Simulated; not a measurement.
# RbO3Cl, a composed functional: a self-consistent calculation at fixed positions

Program: an electronic-structure code (development build), plane waves with its own PAW datasets. The cell matches entry 1524107 of the Crystallography Open Database, at 0.974 times its volume per atom.

## Input

Lengths are in Å, energies in eV and positions fractional. Keys for the starting density, mixing and convergence are left out.

```yaml
crystal:
  lattice:
    - [3.019811, 1.74349, 2.700907]
    - [-3.019811, 1.74349, 2.700907]
    - [0.0, -3.48698, 2.700907]
  atoms:
    - { symbol: Rb, position: [0.0, 0.0, 0.0] }
    - { symbol: O, position: [0.5277, 0.1389, 0.5277] }
    - { symbol: O, position: [0.5277, 0.5277, 0.1389] }
    - { symbol: O, position: [0.1389, 0.5277, 0.5277] }
    - { symbol: Cl, position: [0.4668, 0.4668, 0.4668] }
kpoints:
  mp_grid: { grid: [4, 4, 4], shift: [0.0, 0.0, 0.0] }
magnetization:
  spin_polarized: false
scf:
  occupations: { method: fermi_dirac }
  lower_state_search: "off"
hamiltonian:
  pseudopotentials: { kind: paw }
  xc: { exchange: pbe, correlation: pbe }
basis:
  ecutwfc: 420
```

## Result

- Free energy: -6045.1175 eV per cell, -1209.0235 eV per atom (its zero depends on the PAW datasets)
- Energy extrapolated to zero smearing: -6045.1175 eV per cell
- Valence electrons: 34
- k-points at the start of the run: 13
- Spin: not polarised

Electrons near each atom are the smooth valence density's integral over a sphere (radii in Å: Rb 1.40, O 0.95, Cl 1.28). The spheres may overlap, only waves up to 11 Å⁻¹ are summed, and the values aren't ionic charges.

| Atom | Electrons |
|---|---|
| Rb 1 | 7.45 |
| O 2 | 5.93 |
| O 3 | 5.93 |
| O 4 | 5.93 |
| Cl 5 | 9.38 |

Long-wave Fourier components of the smooth valence density, as its integral over the cell times exp(-iG·r), in electrons:

| h k l | d, Å | Re | Im |
|---|---|---|---|
| 0 0 1 | 4.394 | -5.58 | -3.12 |
| 0 1 0 | 4.394 | -5.58 | -3.12 |
| 1 0 0 | 4.394 | -5.58 | -3.12 |
| 1 1 0 | 3.203 | 7.39 | 7.71 |
| 0 1 1 | 3.203 | 7.39 | 7.71 |
| 1 0 1 | 3.203 | 7.39 | 7.71 |
| 0 1 -1 | 3.020 | 4.97 | 0.00 |
| 1 0 -1 | 3.020 | 4.97 | 0.00 |
| 1 -1 0 | 3.020 | 4.97 | 0.00 |
| 1 1 1 | 2.701 | 5.64 | -13.0 |
| 1 1 -1 | 2.489 | 9.15 | -4.40 |
| 1 -1 1 | 2.489 | 9.15 | -4.40 |
| 1 -1 -1 | 2.489 | 9.15 | 4.40 |
| 0 0 2 | 2.197 | 9.78 | -5.15 |

This state isn't known to be the ground state.
